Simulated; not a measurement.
# TeZn, RPBE: a self-consistent calculation at fixed positions

Program: an electronic-structure code (development build), plane waves with its own PAW datasets. The cell matches entry 1540103 of the Crystallography Open Database, at 0.982 times its volume per atom.

## Input

Lengths are in Å, energies in eV and positions fractional. Keys for the starting density, mixing and convergence are left out.

```yaml
crystal:
  lattice:
    - [0.0, 3.03266969, 3.03266969]
    - [3.03266969, 0.0, 3.03266969]
    - [3.03266969, 3.03266969, 0.0]
  atoms:
    - { symbol: Te, position: [0.0, 0.0, 0.0] }
    - { symbol: Zn, position: [0.5, 0.5, 0.5] }
kpoints:
  mp_grid: { grid: [5, 5, 5], shift: [0.0, 0.0, 0.0] }
magnetization:
  spin_polarized: false
scf:
  occupations: { method: fermi_dirac }
  lower_state_search: "off"
hamiltonian:
  pseudopotentials: { kind: paw }
  xc: rpbe
basis:
  ecutwfc: 420
```

## Result

- Free energy: -10313.5307 eV per cell, -5156.7654 eV per atom (its zero depends on the PAW datasets)
- Energy extrapolated to zero smearing: -10313.5057 eV per cell
- Valence electrons: 28
- k-points at the start of the run: 10
- Spin: not polarised

Electrons near each atom are the smooth valence density's integral over a sphere (radii in Å: Te 1.40, Zn 1.40). The spheres may overlap, only waves up to 11 Å⁻¹ are summed, and the values aren't ionic charges.

| Atom | Electrons |
|---|---|
| Te 1 | 14.02 |
| Zn 2 | 10.83 |

Long-wave Fourier components of the smooth valence density, as the integral over the cell of the density times exp(-iG·r), in electrons:

| h k l | d, Å | Re | Im |
|---|---|---|---|
| 0 0 1 | 3.502 | 1.57 | 0.00 |
| 0 1 0 | 3.502 | 1.57 | 0.00 |
| 1 0 0 | 3.502 | 1.57 | 0.00 |
| 1 1 1 | 3.502 | 1.57 | 0.00 |
| 0 1 1 | 3.033 | 17.9 | 0.00 |
| 1 0 1 | 3.033 | 17.9 | 0.00 |
| 1 1 0 | 3.033 | 17.9 | 0.00 |
| 0 1 -1 | 2.144 | 13.3 | 0.00 |
| 1 0 -1 | 2.144 | 13.3 | 0.00 |
| 1 1 2 | 2.144 | 13.3 | 0.00 |
| 1 2 1 | 2.144 | 13.3 | 0.00 |
| 1 -1 0 | 2.144 | 13.3 | 0.00 |
| 2 1 1 | 2.144 | 13.3 | 0.00 |
| 0 1 2 | 1.829 | -0.69 | 0.00 |

This state isn't known to be the ground state.
